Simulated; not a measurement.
# Dy4H8, PBE: a self-consistent calculation at fixed positions

Program: an electronic-structure code (development build), plane waves with its own PAW datasets. The cell is disordered. It was generated, and needn't be a real material.

## Input

Lengths are in Å, energies in eV and positions fractional. Keys for the starting density, mixing and convergence are left out.

```yaml
crystal:
  lattice:
    - [5.812871, -0.499433, -0.357187]
    - [0.480052, 4.45626, 0.122661]
    - [-0.569625, 0.345592, 5.956404]
  atoms:
    - { symbol: Dy, position: [0.432171, 0.151593, 0.439449] }
    - { symbol: Dy, position: [0.971911, 0.157512, 0.637402] }
    - { symbol: Dy, position: [0.364974, 0.630256, 0.828518] }
    - { symbol: Dy, position: [0.782954, 0.186695, 0.098839] }
    - { symbol: H, position: [0.729635, 0.756952, 0.775891] }
    - { symbol: H, position: [0.318496, 0.225058, 0.06373] }
    - { symbol: H, position: [0.116759, 0.368512, 0.242614] }
    - { symbol: H, position: [0.645617, 0.01292, 0.771199] }
    - { symbol: H, position: [0.113716, 0.329333, 0.978386] }
    - { symbol: H, position: [0.375934, 0.121736, 0.893302] }
    - { symbol: H, position: [0.036648, 0.566782, 0.355675] }
    - { symbol: H, position: [0.901255, 0.676569, 0.181726] }
kpoints:
  mp_grid: { grid: [3, 4, 3], shift: [0.0, 0.0, 0.0] }
magnetization:
  spin_polarized: false
scf:
  occupations: { method: fermi_dirac }
  lower_state_search: "off"
hamiltonian:
  pseudopotentials: { kind: paw }
  xc: pbe
basis:
  ecutwfc: 420
```

## Result

- Free energy: -42531.5463 eV per cell, -3544.2955 eV per atom (its zero depends on the PAW datasets)
- Energy extrapolated to zero smearing: -42530.1651 eV per cell
- Valence electrons: 88
- k-points at the start of the run: 19
- Spin: not polarised

Electrons near each atom are the smooth valence density's integral over a sphere (radii in Å: Dy 1.40, H 0.66). The spheres may overlap, only waves up to 11 Å⁻¹ are summed, and the values aren't ionic charges.

| Atom | Electrons |
|---|---|
| Dy 1 | 18.05 |
| Dy 2 | 18.05 |
| Dy 3 | 18.01 |
| Dy 4 | 18.02 |
| H 5 | 0.59 |
| H 6 | 0.63 |
| H 7 | 0.64 |
| H 8 | 0.67 |
| H 9 | 0.66 |
| H 10 | 0.64 |
| H 11 | 0.55 |
| H 12 | 0.61 |

Long-wave Fourier components of the smooth valence density, as the integral over the cell of the density times exp(-iG·r), in electrons:

| h k l | d, Å | Re | Im |
|---|---|---|---|
| 0 0 1 | 5.898 | -2.49 | 11.6 |
| 1 0 0 | 5.767 | -5.26 | -0.84 |
| 1 0 -1 | 4.505 | -12.8 | 6.67 |
| 0 1 0 | 4.469 | 12.5 | -30.1 |
| 1 0 1 | 3.825 | 12.9 | 12.6 |
| 0 1 1 | 3.705 | -25.0 | 4.72 |
| 1 1 0 | 3.589 | 20.1 | 1.18 |
| 1 -1 0 | 3.478 | -9.53 | 21.0 |
| 0 1 -1 | 3.434 | -0.17 | 17.1 |
| 1 -1 -1 | 3.229 | 12.5 | 5.86 |
| 1 1 -1 | 3.119 | 8.34 | -13.2 |
| 1 1 1 | 3.016 | 29.5 | 17.1 |
| 0 0 2 | 2.949 | 2.87 | -4.35 |
| 2 0 0 | 2.883 | 6.49 | 30.1 |

This state isn't known to be the ground state. Spin polarisation was switched off, and a magnetic state may lie much lower.
